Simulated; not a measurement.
# Ba2Co2S4, r2SCAN: a self-consistent calculation at fixed positions

Program: an electronic-structure code (development build), plane waves with its own PAW datasets. The cell matches entry 1005029 of the Crystallography Open Database, at 1.024 times its volume per atom.

## Input

Lengths are in Å, energies in eV and positions fractional. Keys for the starting density, mixing and convergence are left out.

```yaml
crystal:
  lattice:
    - [4.60388088, 0.0, 0.0]
    - [0.0, 4.60388088, 0.0]
    - [0.0, 0.0, 9.01223792]
  atoms:
    - { symbol: Ba, position: [0.25, 0.25, 0.6975], spin: 0.0 }
    - { symbol: Ba, position: [0.75, 0.75, 0.3025], spin: 0.0 }
    - { symbol: Co, position: [0.25, 0.25, 0.0933], spin: 3.0 }
    - { symbol: Co, position: [0.75, 0.75, 0.9067], spin: 3.0 }
    - { symbol: S, position: [0.25, 0.25, 0.3488], spin: 0.0 }
    - { symbol: S, position: [0.75, 0.75, 0.6512], spin: 0.0 }
    - { symbol: S, position: [0.75, 0.25, 0.0], spin: 0.0 }
    - { symbol: S, position: [0.25, 0.75, 0.0], spin: 0.0 }
kpoints:
  mp_grid: { grid: [4, 4, 2], shift: [0.5, 0.5, 0.0] }
magnetization:
  spin_polarized: true
scf:
  occupations: { method: fermi_dirac }
hamiltonian:
  pseudopotentials: { kind: paw }
  xc: r2scan
basis:
  ecutwfc: 500
```

## Result

- Free energy: -25826.3726 eV per cell, -3228.2966 eV per atom (its zero depends on the PAW datasets)
- Energy extrapolated to zero smearing: -25826.3361 eV per cell
- Valence electrons: 78
- k-points at the start of the run: 16 (the crystal's symmetry wasn't imposed)
- Spin: collinear
- Total spin moment of the cell: about 5.5 μB

Electrons near each atom are the smooth valence density's integral over a sphere (radii in Å: Ba 1.40, Co 1.39, S 1.32). The spheres may overlap, only waves up to 11 Å⁻¹ are summed, and the values aren't ionic charges. The spin moments are the program's own, from other spheres that don't overlap.

| Atom | Electrons | Spin moment, μB |
|---|---|---|
| Ba 1 | 7.33 | 0.01 |
| Ba 2 | 7.33 | 0.01 |
| Co 3 | 16.38 | 2.30 |
| Co 4 | 16.38 | 2.30 |
| S 5 | 5.38 | 0.08 |
| S 6 | 5.38 | 0.08 |
| S 7 | 5.45 | 0.14 |
| S 8 | 5.45 | 0.14 |

Long-wave Fourier components of the smooth valence density, as its integral over the cell times exp(-iG·r), in electrons:

| h k l | d, Å | Re | Im |
|---|---|---|---|
| 0 0 1 | 9.012 | 26.1 | 0.00 |
| 0 0 2 | 4.506 | 7.74 | 0.00 |
| 0 1 1 | 4.100 | -12.2 | 0.00 |
| 0 1 -1 | 4.100 | 12.2 | 0.00 |
| 1 0 1 | 4.100 | -12.2 | 0.00 |
| 1 0 -1 | 4.100 | 12.2 | 0.00 |
| 1 1 0 | 3.255 | -33.8 | 0.00 |
| 1 -1 0 | 3.255 | 33.8 | 0.00 |
| 0 1 2 | 3.220 | -22.8 | 0.00 |
| 0 1 -2 | 3.220 | 22.8 | 0.00 |
| 1 0 2 | 3.220 | -22.8 | 0.00 |
| 1 0 -2 | 3.220 | 22.8 | 0.00 |
| 1 1 1 | 3.062 | -9.94 | 0.03 |
| 1 1 -1 | 3.062 | -9.94 | -0.03 |

This state isn't known to be the ground state.
